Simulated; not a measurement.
# Se8As2Ag6, a composed functional: a self-consistent calculation at fixed positions

Program: an electronic-structure code (development build), plane waves with its own PAW datasets. The cell is disordered. It was generated, and needn't be a real material.

## Input

Lengths are in Å, energies in eV and positions fractional. Keys for the starting density, mixing and convergence are left out.

```yaml
crystal:
  lattice:
    - [6.836517, 0.468701, -0.42277]
    - [-0.242767, 6.750756, -1.502494]
    - [0.171856, 1.454311, 7.101928]
  atoms:
    - { symbol: Se, position: [0.087567, 0.377584, 0.259768] }
    - { symbol: Se, position: [0.189939, 0.745934, 0.270772] }
    - { symbol: Se, position: [0.57074, 0.716767, 0.198589] }
    - { symbol: Se, position: [0.640464, 0.622933, 0.844674] }
    - { symbol: Se, position: [0.197208, 0.652124, 0.629737] }
    - { symbol: Se, position: [0.345849, 0.087953, 0.327101] }
    - { symbol: As, position: [0.497118, 0.883112, 0.606394] }
    - { symbol: As, position: [0.530164, 0.491692, 0.510156] }
    - { symbol: Ag, position: [0.935741, 0.978057, 0.654138] }
    - { symbol: Ag, position: [0.328355, 0.942974, 0.958987] }
    - { symbol: Se, position: [0.864918, 0.645403, 0.433541] }
    - { symbol: Se, position: [0.004302, 0.702365, 0.945062] }
    - { symbol: Ag, position: [0.435582, 0.358718, 0.054203] }
    - { symbol: Ag, position: [0.742736, 0.183379, 0.333044] }
    - { symbol: Ag, position: [0.853705, 0.277584, 0.947024] }
    - { symbol: Ag, position: [0.265321, 0.251274, 0.680084] }
kpoints:
  mp_grid: { grid: [3, 3, 3], shift: [0.5, 0.0, 0.0] }
magnetization:
  spin_polarized: false
scf:
  occupations: { method: fermi_dirac, width: 0.0102 }
  lower_state_search: "off"
hamiltonian:
  pseudopotentials: { kind: paw }
  xc:
    exchange: { pbe: { weight: 1.0, kappa: 0.728, mu: 0.1883 } }
    correlation: pbe
basis:
  ecutwfc: 420
```

## Result

- Free energy: -98677.5113 eV per cell, -6167.3445 eV per atom (its zero depends on the PAW datasets)
- Energy extrapolated to zero smearing: -98677.5107 eV per cell
- Valence electrons: 272
- k-points at the start of the run: 14
- Spin: not polarised

Electrons near each atom are the smooth valence density's integral over a sphere (radii in Å: Se 1.40, As 1.40, Ag 1.40). The spheres may overlap, only waves up to 11 Å⁻¹ are summed, and the values aren't ionic charges.

| Atom | Electrons |
|---|---|
| Se 1 | 14.93 |
| Se 2 | 15.01 |
| Se 3 | 14.94 |
| Se 4 | 14.94 |
| Se 5 | 15.00 |
| Se 6 | 14.96 |
| As 7 | 13.86 |
| As 8 | 13.91 |
| Ag 9 | 17.92 |
| Ag 10 | 17.96 |
| Se 11 | 15.00 |
| Se 12 | 14.90 |
| Ag 13 | 17.92 |
| Ag 14 | 17.90 |
| Ag 15 | 17.87 |
| Ag 16 | 17.93 |

Long-wave Fourier components of the smooth valence density, as its integral over the cell times exp(-iG·r), in electrons:

| h k l | d, Å | Re | Im |
|---|---|---|---|
| 0 0 1 | 7.248 | -7.04 | -5.55 |
| 0 1 0 | 6.912 | -10.7 | 11.8 |
| 1 0 0 | 6.857 | -11.0 | -18.0 |
| 0 1 -1 | 5.045 | 4.71 | -17.5 |
| 1 0 -1 | 5.037 | -3.68 | -8.50 |
| 1 1 0 | 4.980 | 1.91 | -10.3 |
| 0 1 1 | 4.961 | -17.8 | 1.63 |
| 1 0 1 | 4.927 | -0.62 | 7.53 |
| 1 -1 0 | 4.763 | -2.61 | -14.8 |
| 1 1 -1 | 4.160 | 5.01 | -21.9 |
| 1 1 1 | 4.052 | 5.86 | -12.3 |
| 1 -1 -1 | 3.987 | -8.97 | -39.7 |
| 1 -1 1 | 3.973 | -9.10 | 16.8 |
| 0 0 2 | 3.624 | -0.91 | 5.73 |

This state isn't known to be the ground state.
